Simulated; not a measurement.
# Cl6C2, r2SCAN: a self-consistent calculation at fixed positions

Program: an electronic-structure code (development build), plane waves with its own PAW datasets. The cell is a known structure type with other elements put in, at an estimated volume. It was generated, and needn't be a real material.

## Input

Lengths are in Å, energies in eV and positions fractional. Keys for the starting density, mixing and convergence are left out.

```yaml
crystal:
  lattice:
    - [6.900761, 0.0, 0.0]
    - [-3.450381, 5.976235, 0.0]
    - [0.0, 0.0, 3.939286]
  atoms:
    - { symbol: Cl, position: [0.3877, 0.3019, 0.25] }
    - { symbol: Cl, position: [0.0858, 0.3877, 0.75] }
    - { symbol: Cl, position: [0.6981, 0.0858, 0.25] }
    - { symbol: Cl, position: [0.6123, 0.6981, 0.75] }
    - { symbol: Cl, position: [0.9142, 0.6123, 0.25] }
    - { symbol: Cl, position: [0.3019, 0.9142, 0.75] }
    - { symbol: C, position: [0.3333, 0.6667, 0.25] }
    - { symbol: C, position: [0.6666, 0.3333, 0.75] }
kpoints:
  mp_grid: { grid: [3, 3, 5], shift: [0.0, 0.0, 0.0] }
magnetization:
  spin_polarized: false
scf:
  occupations: { method: fermi_dirac }
  lower_state_search: "off"
hamiltonian:
  pseudopotentials: { kind: paw }
  xc: r2scan
basis:
  ecutwfc: 500
```

## Result

- Free energy: -6991.0308 eV per cell, -873.8788 eV per atom (its zero depends on the PAW datasets)
- Energy extrapolated to zero smearing: -6990.8749 eV per cell
- Valence electrons: 50
- k-points at the start of the run: 15
- Spin: not polarised

Electrons near each atom are the smooth valence density's integral over a sphere (radii in Å: Cl 1.28, C 1.06). The spheres may overlap, only waves up to 11 Å⁻¹ are summed, and the values aren't ionic charges.

| Atom | Electrons |
|---|---|
| Cl 1 | 5.96 |
| Cl 2 | 5.96 |
| Cl 3 | 5.97 |
| Cl 4 | 5.96 |
| Cl 5 | 5.96 |
| Cl 6 | 5.97 |
| C 7 | 2.74 |
| C 8 | 2.74 |

Long-wave Fourier components of the smooth valence density, as its integral over the cell times exp(-iG·r), in electrons:

| h k l | d, Å | Re | Im |
|---|---|---|---|
| 0 1 0 | 5.976 | -5.81 | 0.00 |
| 1 -1 0 | 5.976 | -5.82 | 0.00 |
| 1 0 0 | 5.976 | -5.82 | 0.00 |
| 1 -2 0 | 3.450 | -4.70 | 0.00 |
| 1 1 0 | 3.450 | -4.70 | 0.00 |
| 2 -1 0 | 3.450 | -4.70 | 0.00 |
| 0 1 1 | 3.289 | -2.52 | 0.00 |
| 0 1 -1 | 3.289 | 2.52 | 0.00 |
| 1 -1 1 | 3.289 | -2.52 | 0.00 |
| 1 -1 -1 | 3.289 | 2.52 | 0.00 |
| 1 0 1 | 3.289 | 2.52 | 0.00 |
| 1 0 -1 | 3.289 | -2.52 | 0.00 |
| 0 2 0 | 2.988 | -2.98 | 0.00 |
| 2 -2 0 | 2.988 | -2.98 | 0.00 |

This state isn't known to be the ground state.
